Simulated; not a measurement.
# Pd2Rb, a composed functional: a self-consistent calculation at fixed positions

Program: an electronic-structure code (development build), plane waves with its own PAW datasets. The cell is a known structure type with other elements put in, at an estimated volume. It was generated, and needn't be a real material.

## Input

Lengths are in Å, energies in eV and positions fractional. Keys for the starting density, mixing and convergence are left out.

```yaml
crystal:
  lattice:
    - [0.0, 0.0, 4.38163904]
    - [3.34808062, 0.0, 0.0]
    - [1.67404031, 4.85390762, -2.19081902]
  atoms:
    - { symbol: Pd, position: [0.339, 0.661, 0.678] }
    - { symbol: Pd, position: [0.661, 0.339, 0.322] }
    - { symbol: Rb, position: [0.0, 0.0, 0.0] }
kpoints:
  mp_grid: { grid: [5, 6, 4], shift: [0.0, 0.0, 0.0] }
magnetization:
  spin_polarized: false
scf:
  occupations: { method: fermi_dirac }
  lower_state_search: "off"
hamiltonian:
  pseudopotentials: { kind: paw }
  xc: { exchange: r2scan, correlation: pbesol }
basis:
  ecutwfc: 500
```

## Result

- Free energy: -17270.9129 eV per cell, -5756.9710 eV per atom (its zero depends on the PAW datasets)
- Energy extrapolated to zero smearing: -17270.8979 eV per cell
- Valence electrons: 45
- k-points at the start of the run: 62
- Spin: not polarised

Electrons near each atom are the smooth valence density's integral over a sphere (radii in Å: Pd 1.40, Rb 1.40). The spheres may overlap, only waves up to 11 Å⁻¹ are summed, and the values aren't ionic charges.

| Atom | Electrons |
|---|---|
| Pd 1 | 17.08 |
| Pd 2 | 17.08 |
| Rb 3 | 7.55 |

Long-wave Fourier components of the smooth valence density, as its integral over the cell times exp(-iG·r), in electrons:

| h k l | d, Å | Re | Im |
|---|---|---|---|
| 0 0 1 | 4.854 | -6.92 | 0.00 |
| 1 0 -1 | 3.994 | -9.35 | 0.00 |
| 1 0 0 | 3.994 | -9.36 | 0.00 |
| 0 1 0 | 3.165 | -8.54 | 0.00 |
| 0 1 1 | 3.165 | -8.53 | 0.00 |
| 1 1 0 | 2.660 | 24.6 | 0.00 |
| 1 -1 -1 | 2.660 | 24.6 | 0.00 |
| 1 0 1 | 2.603 | 23.9 | 0.00 |
| 1 0 -2 | 2.603 | 23.9 | 0.00 |
| 0 0 2 | 2.427 | -8.91 | 0.00 |
| 1 1 1 | 2.333 | -5.24 | 0.00 |
| 1 1 -1 | 2.333 | -5.25 | 0.00 |
| 1 -1 0 | 2.333 | -5.25 | 0.00 |
| 1 -1 -2 | 2.333 | -5.24 | 0.00 |

This state isn't known to be the ground state.
